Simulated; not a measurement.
# Ag, r2SCAN: a self-consistent calculation at fixed positions

Program: an electronic-structure code (development build), plane waves with its own PAW datasets. The cell matches entry 9013053 of the Crystallography Open Database, at 1.003 times its volume per atom.

## Input

Lengths are in Å, energies in eV and positions fractional. Keys for the starting density, mixing and convergence are left out.

```yaml
crystal:
  lattice:
    - [0.0, 2.08802184, 2.08802184]
    - [2.08802184, 0.0, 2.08802184]
    - [2.08802184, 2.08802184, 0.0]
  atoms:
    - { symbol: Ag, position: [0.0, 0.0, 0.0] }
kpoints:
  mp_grid: { grid: [7, 7, 7], shift: [0.0, 0.0, 0.0] }
magnetization:
  spin_polarized: false
scf:
  occupations: { method: methfessel_paxton, width: 0.2097 }
  lower_state_search: "off"
hamiltonian:
  pseudopotentials: { kind: paw }
  xc: r2scan
basis:
  ecutwfc: 500
```

## Result

- Free energy: -7603.9804 eV per cell, -7603.9804 eV per atom (its zero depends on the PAW datasets)
- Energy extrapolated to zero smearing: -7603.9805 eV per cell
- Valence electrons: 19
- k-points at the start of the run: 20
- Spin: not polarised

Electrons near each atom are the smooth valence density's integral over a sphere (radii in Å: Ag 1.40). The spheres may overlap, only waves up to 11 Å⁻¹ are summed, and the values aren't ionic charges.

| Atom | Electrons |
|---|---|
| Ag 1 | 18.05 |

Long-wave Fourier components of the smooth valence density, as its integral over the cell times exp(-iG·r), in electrons:

| h k l | d, Å | Re | Im |
|---|---|---|---|
| 0 0 1 | 2.411 | 10.5 | 0.00 |
| 0 1 0 | 2.411 | 10.5 | 0.00 |
| 1 0 0 | 2.411 | 10.5 | 0.00 |
| 1 1 1 | 2.411 | 10.5 | 0.00 |
| 0 1 1 | 2.088 | 8.87 | 0.00 |
| 1 0 1 | 2.088 | 8.87 | 0.00 |
| 1 1 0 | 2.088 | 8.87 | 0.00 |
| 0 1 -1 | 1.476 | 4.88 | 0.00 |
| 1 0 -1 | 1.476 | 4.88 | 0.00 |
| 1 1 2 | 1.476 | 4.88 | 0.00 |
| 1 2 1 | 1.476 | 4.88 | 0.00 |
| 1 -1 0 | 1.476 | 4.88 | 0.00 |
| 2 1 1 | 1.476 | 4.88 | 0.00 |
| 0 1 2 | 1.259 | 3.15 | 0.00 |

This state isn't known to be the ground state.
